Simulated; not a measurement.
# Ti2O4, a composed functional: a self-consistent calculation at fixed positions

Program: an electronic-structure code (development build), plane waves with its own PAW datasets. The cell is strained, with displaced atoms. It was generated, and needn't be a real material.

## Input

Lengths are in Å, energies in eV and positions fractional. Keys for the starting density, mixing and convergence are left out.

```yaml
crystal:
  lattice:
    - [-1.83801525, 1.95189445, 4.69613279]
    - [1.82754132, -1.71892789, 4.59937096]
    - [1.89087031, 1.77178295, -4.6035341]
  atoms:
    - { symbol: Ti, position: [0.01046311, 0.9963165, 0.99789263] }
    - { symbol: Ti, position: [0.75384234, 0.25565765, 0.50090402] }
    - { symbol: O, position: [0.16596013, 0.17174251, 0.99083277] }
    - { symbol: O, position: [0.94034816, 0.41119899, 0.50727999] }
    - { symbol: O, position: [0.57824439, 0.06099947, 0.49353155] }
    - { symbol: O, position: [0.83487246, 0.8153126, 0.00363497] }
kpoints:
  mp_grid: { grid: [5, 5, 7], shift: [0.5, 0.5, 0.0] }
magnetization:
  spin_polarized: false
scf:
  occupations: { method: fermi_dirac }
  lower_state_search: "off"
hamiltonian:
  pseudopotentials: { kind: paw }
  xc: { exchange: r2scan, correlation: pbe }
basis:
  ecutwfc: 500
```

## Result

- Free energy: -7285.0465 eV per cell, -1214.1744 eV per atom (its zero depends on the PAW datasets)
- Energy extrapolated to zero smearing: -7285.0465 eV per cell
- Valence electrons: 48
- k-points at the start of the run: 88
- Spin: not polarised

Electrons near each atom are the smooth valence density's integral over a sphere (radii in Å: Ti 1.40, O 0.95). The spheres may overlap, only waves up to 11 Å⁻¹ are summed, and the values aren't ionic charges.

| Atom | Electrons |
|---|---|
| Ti 1 | 13.69 |
| Ti 2 | 13.72 |
| O 3 | 6.11 |
| O 4 | 6.11 |
| O 5 | 6.01 |
| O 6 | 6.02 |

Long-wave Fourier components of the smooth valence density, as its integral over the cell times exp(-iG·r), in electrons:

| h k l | d, Å | Re | Im |
|---|---|---|---|
| 1 1 -1 | 4.643 | -0.05 | 0.05 |
| 1 0 0 | 3.514 | 13.4 | 11.6 |
| 1 0 -1 | 3.455 | 12.2 | -13.1 |
| 0 1 0 | 3.447 | 12.3 | -11.9 |
| 0 1 -1 | 3.394 | 11.5 | 12.8 |
| 0 0 1 | 2.667 | 0.00 | 0.32 |
| 1 -1 0 | 2.592 | 0.04 | 0.22 |
| 2 1 -1 | 2.440 | -2.14 | 0.87 |
| 2 1 -2 | 2.383 | -1.56 | -2.54 |
| 1 2 -1 | 2.375 | -0.27 | -2.36 |
| 1 1 0 | 2.347 | 2.74 | -0.90 |
| 1 2 -2 | 2.323 | -2.97 | 1.10 |
| 2 2 -2 | 2.322 | 6.55 | -1.47 |
| 2 0 -1 | 2.300 | 2.98 | -0.47 |

This state isn't known to be the ground state.
